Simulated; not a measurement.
# Eu2YbPbO, r2SCAN +U with spin-orbit coupling: a self-consistent calculation at fixed positions

Program: an electronic-structure code (development build), plane waves with its own PAW datasets. The cell is a crystal's, with a point defect. It was generated, and needn't be a real material.

## Input

Lengths are in Å, energies in eV and positions fractional. Keys for the starting density, mixing and convergence are left out.

```yaml
crystal:
  lattice:
    - [4.903322, -0.048778, -0.033321]
    - [-0.048778, 4.872688, 0.003522]
    - [-0.033321, 0.003522, 4.837593]
  atoms:
    - { symbol: Eu, position: [0.500304, 0.002165, 0.993863], spin: 7, spin_axis: [0.2994, 0.84855, 0.43626] }
    - { symbol: Yb, position: [0.009811, 0.490904, 0.999828], spin: 1, spin_axis: [0.2994, 0.84855, 0.43626] }
    - { symbol: Eu, position: [0.001092, 0.004695, 0.495807], spin: 7, spin_axis: [0.2994, 0.84855, 0.43626] }
    - { symbol: Pb, position: [0.506347, 0.502539, 0.515958] }
    - { symbol: O, position: [0.997322, 0.995406, 0.996771] }
kpoints:
  mp_grid: { grid: [4, 4, 4], shift: [0.5, 0.5, 0.0] }
magnetization:
  noncollinear: true
  spin_orbit: true
scf:
  occupations: { method: fermi_dirac }
hamiltonian:
  pseudopotentials: { kind: paw_fr }
  xc: r2scan
  hubbard:
    projectors: all-electron-ortho-atomic
    sites:
      - { species: Eu, l: f, u: 4.24, j: 0.63 }
      - { species: Yb, l: f, u: 4.44, j: 0.87 }
basis:
  ecutwfc: 500
```

## Result

- Free energy: -43767.0708 eV per cell, -8753.4142 eV per atom (its zero depends on the PAW datasets)
- Energy extrapolated to zero smearing: -43767.0565 eV per cell
- Valence electrons: 78
- k-points at the start of the run: 64
- Spin: spinor wavefunctions
- Total spin moment of the cell: about (4.2, 11.9, 6.1) μB

Electrons near each atom are the smooth valence density's integral over a sphere (radii in Å: Eu 1.40, Yb 1.40, Pb 1.40, O 0.95). The spheres may overlap, only waves up to 11 Å⁻¹ are summed, and the values aren't ionic charges. The spin moments are the program's own, under a smooth weight round each atom that overlaps its neighbours', so an atom can show some of a neighbour's spin and they needn't add up to the total.

| Atom | Electrons | Spin moment (x, y, z), μB |
|---|---|---|
| Eu 1 | 14.97 | 1.95, 5.53, 2.84 |
| Yb 2 | 22.14 | 0.00, 0.00, 0.00 |
| Eu 3 | 14.98 | 1.95, 5.53, 2.84 |
| Pb 4 | 12.28 | -0.01, -0.04, -0.02 |
| O 5 | 5.73 | 0.02, 0.06, 0.03 |

Eigenvalues of the Hubbard occupation matrices (spin and orbital together):

- Eu 1 4f: 0.00 0.00 0.00 0.00 0.00 0.00 0.01 0.98 0.99 0.99 0.99 0.99 0.99 0.99
- Yb 2 4f: 0.98 0.98 0.99 0.99 0.99 0.99 0.99 0.99 1.00 1.00 1.00 1.00 1.00 1.00
- Eu 3 4f: 0.00 0.00 0.00 0.00 0.00 0.00 0.01 0.98 0.98 0.99 0.99 0.99 0.99 0.99

Long-wave Fourier components of the smooth valence density, as its integral over the cell times exp(-iG·r), in electrons:

| h k l | d, Å | Re | Im |
|---|---|---|---|
| 1 0 0 | 4.902 | 14.7 | -0.79 |
| 0 1 0 | 4.872 | 0.81 | -1.41 |
| 0 0 1 | 4.837 | 14.8 | 1.39 |
| 1 -1 0 | 3.491 | -4.07 | 1.97 |
| 1 0 -1 | 3.467 | 9.48 | 0.20 |
| 0 1 1 | 3.435 | -4.26 | -1.49 |
| 0 1 -1 | 3.430 | -4.23 | -0.19 |
| 1 1 0 | 3.422 | -4.27 | -0.40 |
| 1 0 1 | 3.420 | 9.34 | -2.70 |
| 1 -1 -1 | 2.845 | -37.2 | 1.52 |
| 1 -1 1 | 2.816 | -36.8 | 1.85 |
| 1 1 -1 | 2.805 | -36.8 | 0.96 |
| 1 1 1 | 2.782 | -36.5 | 1.29 |
| 2 0 0 | 2.451 | 40.1 | -2.25 |

This state isn't known to be the ground state.
